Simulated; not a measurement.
# Cl6FeNi, r2SCAN: a self-consistent calculation at fixed positions

Program: an electronic-structure code (development build), plane waves with its own PAW datasets. The cell is a known structure type with other elements put in, at an estimated volume. It was generated, and needn't be a real material.

## Input

Lengths are in Å, energies in eV and positions fractional. Keys for the starting density, mixing and convergence are left out.

```yaml
crystal:
  lattice:
    - [6.34522676, 0.0, 0.0]
    - [-3.17261387, 5.49513502, 0.0]
    - [-3.17261387, 1.83171134, 5.64408506]
  atoms:
    - { symbol: Cl, position: [0.421, 0.981, 0.249] }
    - { symbol: Cl, position: [0.019, 0.191, 0.249] }
    - { symbol: Cl, position: [0.809, 0.579, 0.249] }
    - { symbol: Cl, position: [0.579, 0.019, 0.751] }
    - { symbol: Cl, position: [0.981, 0.809, 0.751] }
    - { symbol: Cl, position: [0.191, 0.421, 0.751] }
    - { symbol: Fe, position: [0.5, 0.5, 0.5] }
    - { symbol: Ni, position: [0.0, 0.0, 0.0] }
kpoints:
  mp_grid: { grid: [4, 4, 3], shift: [0.0, 0.0, 0.5] }
magnetization:
  spin_polarized: false
scf:
  occupations: { method: fermi_dirac, width: 0.0594 }
  lower_state_search: "off"
hamiltonian:
  pseudopotentials: { kind: paw }
  xc: r2scan
basis:
  ecutwfc: 500
```

## Result

- Free energy: -16832.3351 eV per cell, -2104.0419 eV per atom (its zero depends on the PAW datasets)
- Energy extrapolated to zero smearing: -16832.3165 eV per cell
- Valence electrons: 76
- k-points at the start of the run: 26
- Spin: not polarised

Electrons near each atom are the smooth valence density's integral over a sphere (radii in Å: Cl 1.28, Fe 1.40, Ni 1.38). The spheres may overlap, only waves up to 11 Å⁻¹ are summed, and the values aren't ionic charges.

| Atom | Electrons |
|---|---|
| Cl 1 | 6.06 |
| Cl 2 | 6.06 |
| Cl 3 | 6.06 |
| Cl 4 | 6.06 |
| Cl 5 | 6.06 |
| Cl 6 | 6.06 |
| Fe 7 | 14.53 |
| Ni 8 | 17.19 |

Long-wave Fourier components of the smooth valence density, as its integral over the cell times exp(-iG·r), in electrons:

| h k l | d, Å | Re | Im |
|---|---|---|---|
| 0 0 1 | 5.644 | 2.45 | 0.00 |
| 1 0 0 | 5.227 | 7.45 | 0.00 |
| 0 1 0 | 5.227 | 7.45 | 0.00 |
| 1 -1 -1 | 5.227 | 7.45 | 0.00 |
| 1 0 -1 | 4.609 | 25.4 | 0.00 |
| 1 -1 0 | 4.609 | 25.4 | 0.00 |
| 0 1 1 | 4.609 | 25.4 | 0.00 |
| 1 0 1 | 3.353 | 28.4 | 0.00 |
| 0 1 -1 | 3.353 | 28.4 | 0.00 |
| 1 -1 -2 | 3.353 | 28.4 | 0.00 |
| 2 -1 -1 | 3.173 | 15.4 | 0.00 |
| 1 1 0 | 3.173 | 15.4 | 0.00 |
| 1 -2 -1 | 3.173 | 15.4 | 0.00 |
| 0 1 2 | 2.883 | -1.18 | 0.00 |

This state isn't known to be the ground state.
